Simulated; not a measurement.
# K2Au2S2, r2SCAN: a self-consistent calculation at fixed positions

Program: an electronic-structure code (development build), plane waves with its own PAW datasets. The cell is a known structure type with other elements put in, at an estimated volume, with no exact symmetry. It was generated, and needn't be a real material.

## Input

Lengths are in Å, energies in eV and positions fractional. Keys for the starting density, mixing and convergence are left out.

```yaml
crystal:
  lattice:
    - [3.1264293, 3.89179444, 0.08430284]
    - [3.07058447, -3.84694784, 0.02469517]
    - [-0.11273253, -0.04950869, -6.56632662]
  atoms:
    - { symbol: K, position: [0.36473, 0.649231, 0.754974] }
    - { symbol: K, position: [0.636747, 0.424559, 0.245136] }
    - { symbol: Au, position: [0.991056, 0.961556, 0.995331] }
    - { symbol: Au, position: [0.024909, 0.013977, 0.502294] }
    - { symbol: S, position: [0.821221, 0.206956, 0.751306] }
    - { symbol: S, position: [0.216349, 0.808904, 0.258062] }
kpoints:
  mp_grid: { grid: [4, 4, 3], shift: [0.0, 0.0, 0.5] }
magnetization:
  spin_polarized: false
scf:
  occupations: { method: fermi_dirac }
  lower_state_search: "off"
hamiltonian:
  pseudopotentials: { kind: paw }
  xc: r2scan
basis:
  ecutwfc: 500
```

## Result

- Free energy: -31228.5574 eV per cell, -5204.7596 eV per atom (its zero depends on the PAW datasets)
- Energy extrapolated to zero smearing: -31228.5574 eV per cell
- Valence electrons: 68
- k-points at the start of the run: 26
- Spin: not polarised

Electrons near each atom are the smooth valence density's integral over a sphere (radii in Å: K 1.40, Au 1.40, S 1.32). The spheres may overlap, only waves up to 11 Å⁻¹ are summed, and the values aren't ionic charges.

| Atom | Electrons |
|---|---|
| K 1 | 7.86 |
| K 2 | 7.84 |
| Au 3 | 18.08 |
| Au 4 | 18.10 |
| S 5 | 5.57 |
| S 6 | 5.62 |

Long-wave Fourier components of the smooth valence density, as the integral over the cell of the density times exp(-iG·r), in electrons:

| h k l | d, Å | Re | Im |
|---|---|---|---|
| 0 0 1 | 6.563 | 0.24 | 0.75 |
| 1 0 0 | 4.869 | 25.0 | -1.86 |
| 0 1 0 | 4.803 | 23.3 | 4.62 |
| 1 0 -1 | 3.981 | -2.28 | 1.83 |
| 0 1 -1 | 3.909 | -0.01 | 2.42 |
| 1 -1 0 | 3.869 | 21.9 | -3.12 |
| 1 0 1 | 3.844 | 2.12 | 4.60 |
| 0 1 1 | 3.844 | -1.45 | 6.54 |
| 1 -1 -1 | 3.355 | 14.3 | 0.31 |
| 1 -1 1 | 3.311 | -14.3 | -3.05 |
| 0 0 2 | 3.281 | 8.12 | 0.76 |
| 1 1 0 | 3.097 | 38.2 | -2.63 |
| 1 1 -1 | 2.839 | 1.40 | 5.07 |
| 1 0 -2 | 2.768 | 25.8 | -1.36 |

This state isn't known to be the ground state.
